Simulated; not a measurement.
# GaFe5, r2SCAN: a self-consistent calculation at fixed positions

Program: an electronic-structure code (development build), plane waves with its own PAW datasets. The cell is a known structure type with other elements put in, at an estimated volume. It was generated, and needn't be a real material.

## Input

Lengths are in Å, energies in eV and positions fractional. Keys for the starting density, mixing and convergence are left out.

```yaml
crystal:
  lattice:
    - [4.667274, 0.0, 0.0]
    - [-2.333637, 4.041981, 0.0]
    - [0.0, 0.0, 3.905078]
  atoms:
    - { symbol: Ga, position: [0.0, 0.0, 0.0] }
    - { symbol: Fe, position: [0.3333, 0.6667, 0.0] }
    - { symbol: Fe, position: [0.6666, 0.3333, 0.0] }
    - { symbol: Fe, position: [0.5, 0.0, 0.5] }
    - { symbol: Fe, position: [0.5, 0.5, 0.5] }
    - { symbol: Fe, position: [0.0, 0.5, 0.5] }
kpoints:
  mp_grid: { grid: [5, 5, 5], shift: [0.0, 0.0, 0.5] }
magnetization:
  spin_polarized: false
scf:
  occupations: { method: fermi_dirac, width: 0.0142 }
  lower_state_search: "off"
hamiltonian:
  pseudopotentials: { kind: paw }
  xc: r2scan
basis:
  ecutwfc: 500
```

## Result

- Free energy: -26213.3331 eV per cell, -4368.8889 eV per atom (its zero depends on the PAW datasets)
- Energy extrapolated to zero smearing: -26213.3245 eV per cell
- Valence electrons: 93
- k-points at the start of the run: 27
- Spin: not polarised

Electrons near each atom are the smooth valence density's integral over a sphere (radii in Å: Ga 1.40, Fe 1.40). The spheres may overlap, only waves up to 11 Å⁻¹ are summed, and the values aren't ionic charges.

| Atom | Electrons |
|---|---|
| Ga 1 | 11.95 |
| Fe 2 | 16.20 |
| Fe 3 | 16.20 |
| Fe 4 | 16.29 |
| Fe 5 | 16.28 |
| Fe 6 | 16.28 |

Long-wave Fourier components of the smooth valence density, as its integral over the cell times exp(-iG·r), in electrons:

| h k l | d, Å | Re | Im |
|---|---|---|---|
| 0 1 0 | 4.042 | -15.9 | 0.00 |
| 1 0 0 | 4.042 | -15.9 | 0.00 |
| 1 -1 0 | 4.042 | -15.9 | 0.00 |
| 0 0 1 | 3.905 | -2.73 | 0.00 |
| 0 1 1 | 2.808 | 8.72 | 0.00 |
| 0 1 -1 | 2.808 | 8.72 | 0.00 |
| 1 0 1 | 2.808 | 8.71 | 0.00 |
| 1 0 -1 | 2.808 | 8.71 | 0.00 |
| 1 -1 1 | 2.808 | 8.71 | 0.00 |
| 1 -1 -1 | 2.808 | 8.71 | 0.00 |
| 1 1 0 | 2.334 | 17.4 | 0.01 |
| 1 -2 0 | 2.334 | 17.4 | 0.01 |
| 2 -1 0 | 2.334 | 17.4 | 0.01 |
| 0 2 0 | 2.021 | 23.9 | 0.00 |

This state isn't known to be the ground state.
